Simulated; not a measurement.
# Sc4Cu4Al6P6, r2SCAN: a self-consistent calculation at fixed positions

Program: an electronic-structure code (development build), plane waves with its own PAW datasets. The cell is a stack of two films. It was generated, and needn't be a real material.

## Input

Lengths are in Å, energies in eV and positions fractional. Keys for the starting density, mixing and convergence are left out.

```yaml
crystal:
  lattice:
    - [5.026442, -0.003601, -0.025677]
    - [0.002546, -3.535633, 0.020417]
    - [-0.114354, -0.128592, 22.478474]
  atoms:
    - { symbol: Sc, position: [0.888021, 0.882137, 0.043037] }
    - { symbol: Sc, position: [0.388182, 0.898994, 0.131986] }
    - { symbol: Sc, position: [0.891543, 0.87523, 0.216186] }
    - { symbol: Sc, position: [0.406259, 0.867286, 0.304774] }
    - { symbol: Cu, position: [0.40067, 0.382176, 0.042919] }
    - { symbol: Cu, position: [0.889383, 0.372031, 0.131115] }
    - { symbol: Cu, position: [0.390716, 0.370115, 0.217938] }
    - { symbol: Cu, position: [0.902391, 0.377621, 0.305173] }
    - { symbol: Al, position: [0.748443, 0.583648, 0.423236] }
    - { symbol: Al, position: [0.246237, 0.081403, 0.526193] }
    - { symbol: Al, position: [0.748776, 0.585473, 0.625155] }
    - { symbol: Al, position: [0.248019, 0.088787, 0.721747] }
    - { symbol: Al, position: [0.746282, 0.583377, 0.825432] }
    - { symbol: Al, position: [0.253422, 0.095083, 0.925049] }
    - { symbol: P, position: [0.997441, 0.090767, 0.42251] }
    - { symbol: P, position: [0.484146, 0.589294, 0.524794] }
    - { symbol: P, position: [0.993575, 0.093638, 0.624061] }
    - { symbol: P, position: [0.503014, 0.570956, 0.724705] }
    - { symbol: P, position: [0.997583, 0.061603, 0.82528] }
    - { symbol: P, position: [0.498555, 0.58441, 0.925048] }
kpoints:
  mp_grid: { grid: [4, 5, 1], shift: [0.0, 0.5, 0.5] }
magnetization:
  spin_polarized: false
scf:
  occupations: { method: cold, width: 0.1047 }
  lower_state_search: "off"
hamiltonian:
  pseudopotentials: { kind: paw }
  xc: r2scan
basis:
  ecutwfc: 500
```

## Result

- Free energy: -42887.1030 eV per cell, -2144.3551 eV per atom (its zero depends on the PAW datasets)
- Energy extrapolated to zero smearing: -42887.1016 eV per cell
- Valence electrons: 168
- k-points at the start of the run: 11
- Spin: not polarised

Electrons near each atom are the smooth valence density's integral over a sphere (radii in Å: Sc 1.40, Cu 1.40, Al 1.40, P 1.39). The spheres may overlap, only waves up to 11 Å⁻¹ are summed, and the values aren't ionic charges.

| Atom | Electrons |
|---|---|
| Sc 1 | 9.37 |
| Sc 2 | 9.56 |
| Sc 3 | 9.57 |
| Sc 4 | 9.39 |
| Cu 5 | 18.41 |
| Cu 6 | 18.64 |
| Cu 7 | 18.64 |
| Cu 8 | 18.41 |
| Al 9 | 2.37 |
| Al 10 | 2.50 |
| Al 11 | 2.47 |
| Al 12 | 2.40 |
| Al 13 | 2.44 |
| Al 14 | 2.41 |
| P 15 | 4.73 |
| P 16 | 4.87 |
| P 17 | 4.90 |
| P 18 | 4.85 |
| P 19 | 4.82 |
| P 20 | 4.77 |

Long-wave Fourier components of the smooth valence density, as its integral over the cell times exp(-iG·r), in electrons:

| h k l | d, Å | Re | Im |
|---|---|---|---|
| 0 0 1 | 22.477 | 33.9 | -65.6 |
| 0 0 2 | 11.238 | -22.2 | -31.0 |
| 0 0 3 | 7.492 | 0.67 | 0.48 |
| 0 0 4 | 5.619 | 7.08 | -20.3 |
| 1 0 0 | 5.026 | -0.51 | 0.54 |
| 1 0 -1 | 4.916 | -12.3 | -0.07 |
| 1 0 1 | 4.894 | -6.53 | -9.18 |
| 1 0 -2 | 4.606 | -4.99 | -9.92 |
| 1 0 2 | 4.571 | -10.9 | 1.13 |
| 0 0 5 | 4.495 | -11.5 | -12.5 |
| 1 0 -3 | 4.194 | -4.82 | 4.15 |
| 1 0 3 | 4.154 | 2.64 | -3.88 |
| 1 0 -4 | 3.765 | -26.8 | -7.05 |
| 0 0 6 | 3.746 | 3.99 | -1.42 |

This state isn't known to be the ground state.
